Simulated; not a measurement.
# Ag2Te4Ga2, PBE: a self-consistent calculation at fixed positions

Program: an electronic-structure code (development build), plane waves with its own PAW datasets. The cell is strained, with displaced atoms. It was generated, and needn't be a real material.

## Input

Lengths are in Å, energies in eV and positions fractional. Keys for the starting density, mixing and convergence are left out.

```yaml
crystal:
  lattice:
    - [0.00058, 6.490728, 0.085223]
    - [6.421317, 0.00058, -0.018634]
    - [3.22864, 3.164742, -5.887983]
  atoms:
    - { symbol: Ag, position: [0.991345, 0.006973, 0.959243] }
    - { symbol: Ag, position: [0.79525, 0.197035, 0.482439] }
    - { symbol: Te, position: [0.349463, 0.3799, 0.764125] }
    - { symbol: Te, position: [0.559572, 0.097608, 0.224755] }
    - { symbol: Te, position: [0.905354, 0.880889, 0.718203] }
    - { symbol: Te, position: [0.146914, 0.603292, 0.258269] }
    - { symbol: Ga, position: [0.532213, 0.489183, 0.016183] }
    - { symbol: Ga, position: [0.206336, 0.732809, 0.487202] }
kpoints:
  mp_grid: { grid: [3, 3, 3], shift: [0.0, 0.5, 0.0] }
magnetization:
  spin_polarized: false
scf:
  occupations: { method: fermi_dirac }
  lower_state_search: "off"
hamiltonian:
  pseudopotentials: { kind: paw }
  xc: pbe
basis:
  ecutwfc: 420
```

## Result

- Free energy: -50666.9637 eV per cell, -6333.3705 eV per atom (its zero depends on the PAW datasets)
- Energy extrapolated to zero smearing: -50666.9628 eV per cell
- Valence electrons: 128
- k-points at the start of the run: 14
- Spin: not polarised

Electrons near each atom are the smooth valence density's integral over a sphere (radii in Å: Ag 1.40, Te 1.40, Ga 1.40). The spheres may overlap, only waves up to 11 Å⁻¹ are summed, and the values aren't ionic charges.

| Atom | Electrons |
|---|---|
| Ag 1 | 18.12 |
| Ag 2 | 18.13 |
| Te 3 | 14.08 |
| Te 4 | 14.26 |
| Te 5 | 14.38 |
| Te 6 | 14.23 |
| Ga 7 | 12.02 |
| Ga 8 | 12.27 |

Long-wave Fourier components of the smooth valence density, as the integral over the cell of the density times exp(-iG·r), in electrons:

| h k l | d, Å | Re | Im |
|---|---|---|---|
| 0 0 1 | 5.920 | -0.53 | 0.25 |
| 1 0 0 | 5.756 | 12.2 | -1.01 |
| 0 1 1 | 5.659 | 0.12 | 3.21 |
| 0 1 0 | 5.631 | 9.88 | -5.69 |
| 1 0 1 | 5.627 | -9.41 | 8.88 |
| 1 1 1 | 4.565 | -2.76 | 1.88 |
| 1 -1 0 | 4.564 | 3.00 | 6.89 |
| 1 -1 -1 | 3.655 | 42.1 | -54.9 |
| 1 1 0 | 3.641 | 42.5 | 44.7 |
| 1 1 2 | 3.590 | 52.2 | -26.2 |
| 1 -1 1 | 3.575 | 41.9 | 38.4 |
| 1 0 -1 | 3.413 | -5.46 | -11.6 |
| 0 1 2 | 3.371 | 9.37 | -2.77 |
| 0 1 -1 | 3.353 | -0.02 | -4.96 |

This state isn't known to be the ground state.
